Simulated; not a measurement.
# H3Te6LiSr4, PBEsol: a self-consistent calculation at fixed positions

Program: an electronic-structure code (development build), plane waves with its own PAW datasets. The cell is a slab in vacuum. It was generated, and needn't be a real material.

## Input

Lengths are in Å, energies in eV and positions fractional. Keys for the starting density, mixing and convergence are left out.

```yaml
crystal:
  lattice:
    - [8.918962, 0.0, 0.0]
    - [-0.046873, 8.909846, 0.0]
    - [0.0, 0.0, 19.97224089]
  atoms:
    - { symbol: H, position: [0.610983, 0.587261, 0.4255907] }
    - { symbol: H, position: [0.089087, 0.590384, 0.43002234] }
    - { symbol: H, position: [0.583662, 0.09718, 0.43116839] }
    - { symbol: Te, position: [0.592576, 0.59225, 0.51386979] }
    - { symbol: Te, position: [0.097156, 0.409483, 0.43544194] }
    - { symbol: Te, position: [0.087525, 0.090218, 0.5744093] }
    - { symbol: Te, position: [0.092964, 0.769309, 0.43209483] }
    - { symbol: Te, position: [0.405036, 0.088687, 0.43549484] }
    - { symbol: Te, position: [0.777054, 0.098331, 0.4351159] }
    - { symbol: Li, position: [0.091724, 0.08873, 0.43336699] }
    - { symbol: Sr, position: [0.83585, 0.837259, 0.54140576] }
    - { symbol: Sr, position: [0.349532, 0.343583, 0.54687641] }
    - { symbol: Sr, position: [0.332775, 0.837846, 0.54135962] }
    - { symbol: Sr, position: [0.842327, 0.346324, 0.54408849] }
kpoints:
  mp_grid: { grid: [2, 2, 1], shift: [0.0, 0.0, 0.0] }
magnetization:
  spin_polarized: false
scf:
  occupations: { method: fermi_dirac }
  lower_state_search: "off"
hamiltonian:
  pseudopotentials: { kind: paw }
  xc: pbesol
efield:
  axis: 3
  dipole_correction: true
  amplitude: 0.262
basis:
  ecutwfc: 420
```

## Result

- Free energy: -55631.8628 eV per cell, -3973.7045 eV per atom (its zero depends on the PAW datasets)
- Energy extrapolated to zero smearing: -55631.7645 eV per cell
- Valence electrons: 142
- k-points at the start of the run: 4
- Spin: not polarised

Electrons near each atom are the smooth valence density's integral over a sphere (radii in Å: H 0.66, Te 1.40, Li 1.40, Sr 1.40). The spheres may overlap, only waves up to 11 Å⁻¹ are summed, and the values aren't ionic charges.

| Atom | Electrons |
|---|---|
| H 1 | 0.58 |
| H 2 | 0.84 |
| H 3 | 0.78 |
| Te 4 | 14.28 |
| Te 5 | 14.32 |
| Te 6 | 14.20 |
| Te 7 | 14.35 |
| Te 8 | 14.34 |
| Te 9 | 14.26 |
| Li 10 | 2.68 |
| Sr 11 | 8.05 |
| Sr 12 | 8.03 |
| Sr 13 | 8.06 |
| Sr 14 | 8.05 |

Long-wave Fourier components of the smooth valence density, as its integral over the cell times exp(-iG·r), in electrons:

| h k l | d, Å | Re | Im |
|---|---|---|---|
| 0 0 1 | 19.972 | -131 | -9.14 |
| 0 0 2 | 9.986 | 99.9 | 15.6 |
| 1 0 0 | 8.919 | 16.9 | -11.1 |
| 0 1 0 | 8.910 | 15.4 | -10.4 |
| 1 0 1 | 8.144 | -15.5 | 7.04 |
| 1 0 -1 | 8.144 | -12.3 | 11.2 |
| 0 1 1 | 8.137 | -13.4 | 6.72 |
| 0 1 -1 | 8.137 | -11.9 | 10.4 |
| 0 0 3 | 6.657 | -58.8 | -17.6 |
| 1 0 2 | 6.652 | 9.11 | 0.18 |
| 1 0 -2 | 6.652 | 2.83 | -7.87 |
| 0 1 2 | 6.648 | 7.15 | 0.01 |
| 0 1 -2 | 6.648 | 3.64 | -7.48 |
| 1 -1 0 | 6.320 | 6.46 | -0.46 |

This state isn't known to be the ground state.
